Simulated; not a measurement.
# Pb2Pd4Lu4, PBE: a self-consistent calculation at fixed positions

Program: an electronic-structure code (development build), plane waves with its own PAW datasets. The cell is a crystal's, with a point defect. It was generated, and needn't be a real material.

## Input

Lengths are in Å, energies in eV and positions fractional. Keys for the starting density, mixing and convergence are left out.

```yaml
crystal:
  lattice:
    - [7.8082, 0.10218, -0.025251]
    - [0.10218, 7.703515, -0.003622]
    - [-0.011685, -0.001676, 3.548835]
  atoms:
    - { symbol: Pb, position: [0.367635, 0.874366, 0.002543] }
    - { symbol: Pd, position: [0.124012, 0.376704, 0.99508] }
    - { symbol: Pd, position: [0.631876, 0.123871, 0.010333] }
    - { symbol: Pd, position: [0.871173, 0.623602, 0.010124] }
    - { symbol: Lu, position: [0.172465, 0.669816, 0.495515] }
    - { symbol: Lu, position: [0.329414, 0.171998, 0.505215] }
    - { symbol: Lu, position: [0.838242, 0.333728, 0.491507] }
    - { symbol: Lu, position: [0.671125, 0.833186, 0.492196] }
    - { symbol: Pb, position: [0.994085, 0.997441, 0.009644] }
    - { symbol: Pd, position: [0.501749, 0.500683, 0.004591] }
kpoints:
  mp_grid: { grid: [3, 3, 5], shift: [0.0, 0.5, 0.0] }
magnetization:
  spin_polarized: false
scf:
  occupations: { method: fermi_dirac, width: 0.0308 }
  lower_state_search: "off"
hamiltonian:
  pseudopotentials: { kind: paw }
  xc: pbe
basis:
  ecutwfc: 420
```

## Result

- Free energy: -110639.5425 eV per cell, -11063.9543 eV per atom (its zero depends on the PAW datasets)
- Energy extrapolated to zero smearing: -110639.5368 eV per cell
- Valence electrons: 200
- k-points at the start of the run: 23
- Spin: not polarised

Electrons near each atom are the smooth valence density's integral over a sphere (radii in Å: Pb 1.40, Pd 1.40, Lu 1.40). The spheres may overlap, only waves up to 11 Å⁻¹ are summed, and the values aren't ionic charges.

| Atom | Electrons |
|---|---|
| Pb 1 | 12.47 |
| Pd 2 | 17.40 |
| Pd 3 | 17.37 |
| Pd 4 | 17.39 |
| Lu 5 | 22.95 |
| Lu 6 | 22.93 |
| Lu 7 | 22.88 |
| Lu 8 | 22.94 |
| Pb 9 | 12.12 |
| Pd 10 | 17.04 |

Long-wave Fourier components of the smooth valence density, as its integral over the cell times exp(-iG·r), in electrons:

| h k l | d, Å | Re | Im |
|---|---|---|---|
| 1 0 0 | 7.806 | 0.37 | 3.35 |
| 0 1 0 | 7.702 | -7.84 | -2.69 |
| 1 1 0 | 5.556 | -24.7 | 4.06 |
| 1 -1 0 | 5.412 | -20.1 | 1.74 |
| 2 0 0 | 3.903 | -20.3 | -2.60 |
| 0 2 0 | 3.851 | -16.8 | -3.06 |
| 0 0 1 | 3.549 | -4.82 | -4.19 |
| 2 1 0 | 3.519 | 15.7 | -5.60 |
| 1 2 0 | 3.490 | -25.1 | 6.94 |
| 2 -1 0 | 3.445 | -27.7 | -1.43 |
| 1 -2 0 | 3.418 | 16.6 | -2.00 |
| 1 0 -1 | 3.239 | -4.50 | 4.79 |
| 0 1 -1 | 3.224 | -8.42 | -2.70 |
| 1 0 1 | 3.223 | 1.54 | 4.03 |

This state isn't known to be the ground state.
